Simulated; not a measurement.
# MnNi, PBE: a self-consistent calculation at fixed positions

Program: an electronic-structure code (development build), plane waves with its own PAW datasets. The cell is a known structure type with other elements put in, at an estimated volume. It was generated, and needn't be a real material.

## Input

Lengths are in Å, energies in eV and positions fractional. Keys for the starting density, mixing and convergence are left out.

```yaml
crystal:
  lattice:
    - [2.65156, 0.0, 0.0]
    - [-1.32578, 2.29631832, 0.0]
    - [0.0, 0.0, 4.29552719]
  atoms:
    - { symbol: Mn, position: [0.333333333, 0.666666667, 0.25], spin: 3.79, spin_axis: [0.89409, -0.04763, 0.44535] }
    - { symbol: Ni, position: [0.666666667, 0.333333333, 0.75], spin: 1.68, spin_axis: [0.36417, 0.27542, 0.88967] }
kpoints:
  mp_grid: { grid: [8, 8, 4], shift: [0.0, 0.0, 0.5] }
magnetization:
  noncollinear: true
  spin_orbit: false
scf:
  occupations: { method: methfessel_paxton, width: 0.2294 }
hamiltonian:
  pseudopotentials: { kind: paw }
  xc: pbe
basis:
  ecutwfc: 420
```

## Result

The moments were held by a constraint that the input above leaves out: spin_locking {"lock_directions": true}.

- Free energy: -9738.0877 eV per cell, -4869.0439 eV per atom (its zero depends on the PAW datasets)
- Energy extrapolated to zero smearing: -9738.0901 eV per cell
- Valence electrons: 33
- k-points at the start of the run: 20
- Spin: spinor wavefunctions
- Total spin moment of the cell: about (3.5, 0.0, 2.2) μB

Electrons near each atom are the smooth valence density's integral over a sphere (radii in Å: Mn 1.40, Ni 1.38). The spheres may overlap, only waves up to 11 Å⁻¹ are summed, and the values aren't ionic charges. The spin moments are the program's own, under a smooth weight round each atom that overlaps its neighbours', so an atom can show some of a neighbour's spin and they needn't add up to the total.

| Atom | Electrons | Spin moment (x, y, z), μB |
|---|---|---|
| Mn 1 | 14.49 | 2.92, -0.16, 1.46 |
| Ni 2 | 17.63 | 0.30, 0.18, 0.62 |

Long-wave Fourier components of the smooth valence density, as the integral over the cell of the density times exp(-iG·r), in electrons:

| h k l | d, Å | Re | Im |
|---|---|---|---|
| 0 0 1 | 4.295 | 0.00 | 3.22 |
| 0 1 0 | 2.296 | -10.1 | -2.70 |
| 1 0 0 | 2.296 | -10.1 | 2.70 |
| 1 -1 0 | 2.296 | -10.1 | -2.70 |
| 0 0 2 | 2.148 | -19.0 | 0.00 |
| 0 1 1 | 2.025 | 15.7 | -1.46 |
| 0 1 -1 | 2.025 | -15.7 | 1.46 |
| 1 0 1 | 2.025 | -15.7 | -1.46 |
| 1 0 -1 | 2.025 | 15.7 | 1.46 |
| 1 -1 1 | 2.025 | 15.7 | -1.46 |
| 1 -1 -1 | 2.025 | -15.7 | 1.46 |
| 0 1 2 | 1.569 | 6.96 | 2.28 |
| 0 1 -2 | 1.569 | 6.96 | 2.28 |
| 1 0 2 | 1.569 | 6.96 | -2.28 |
